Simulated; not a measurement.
# Al2HgSe4, a composed functional: a self-consistent calculation at fixed positions

Program: an electronic-structure code (development build), plane waves with its own PAW datasets. The cell is strained, with displaced atoms. It was generated, and needn't be a real material.

## Input

Lengths are in Å, energies in eV and positions fractional. Keys for the starting density, mixing and convergence are left out.

```yaml
crystal:
  lattice:
    - [0.05368, 5.612649, 0.116316]
    - [5.62421, 0.05368, -0.009636]
    - [2.84801, 2.723736, -5.276567]
  atoms:
    - { symbol: Al, position: [0.754347, 0.253798, 0.493099] }
    - { symbol: Hg, position: [0.002067, 0.000103, 0.004646] }
    - { symbol: Se, position: [0.40335, 0.413529, 0.72367] }
    - { symbol: Se, position: [0.582326, 0.124274, 0.277957] }
    - { symbol: Se, position: [0.86762, 0.866856, 0.721551] }
    - { symbol: Se, position: [0.133703, 0.605061, 0.276205] }
    - { symbol: Al, position: [0.506431, 0.494357, 0.990021] }
kpoints:
  mp_grid: { grid: [4, 4, 4], shift: [0.5, 0.0, 0.0] }
magnetization:
  spin_polarized: false
scf:
  occupations: { method: fermi_dirac }
  lower_state_search: "off"
hamiltonian:
  pseudopotentials: { kind: paw }
  xc: { exchange: pbe, correlation: none }
basis:
  ecutwfc: 420
```

## Result

- Free energy: -36425.8774 eV per cell, -5203.6968 eV per atom (its zero depends on the PAW datasets)
- Energy extrapolated to zero smearing: -36425.8774 eV per cell
- Valence electrons: 90
- k-points at the start of the run: 32
- Spin: not polarised

Electrons near each atom are the smooth valence density's integral over a sphere (radii in Å: Al 1.40, Hg 1.40, Se 1.40). The spheres may overlap, only waves up to 11 Å⁻¹ are summed, and the values aren't ionic charges.

| Atom | Electrons |
|---|---|
| Al 1 | 2.41 |
| Hg 2 | 18.68 |
| Se 3 | 15.25 |
| Se 4 | 15.25 |
| Se 5 | 15.24 |
| Se 6 | 15.20 |
| Al 7 | 2.46 |

Long-wave Fourier components of the smooth valence density, as its integral over the cell times exp(-iG·r), in electrons:

| h k l | d, Å | Re | Im |
|---|---|---|---|
| 0 0 1 | 5.327 | 7.36 | -0.45 |
| 1 0 0 | 5.049 | 10.2 | 0.27 |
| 0 1 1 | 4.981 | 11.1 | -0.91 |
| 0 1 0 | 4.965 | 11.3 | 0.27 |
| 1 0 1 | 4.880 | 10.1 | -1.55 |
| 1 1 1 | 4.010 | 15.7 | -0.79 |
| 1 -1 0 | 3.933 | 15.4 | -0.55 |
| 1 1 0 | 3.245 | 14.2 | 44.2 |
| 1 -1 -1 | 3.213 | 15.9 | -44.2 |
| 1 1 2 | 3.163 | 14.3 | -44.5 |
| 1 -1 1 | 3.117 | 12.3 | 43.1 |
| 1 0 -1 | 3.058 | 17.3 | -0.71 |
| 0 1 2 | 3.008 | 16.4 | -2.19 |
| 0 1 -1 | 2.997 | 15.7 | 1.58 |

This state isn't known to be the ground state.
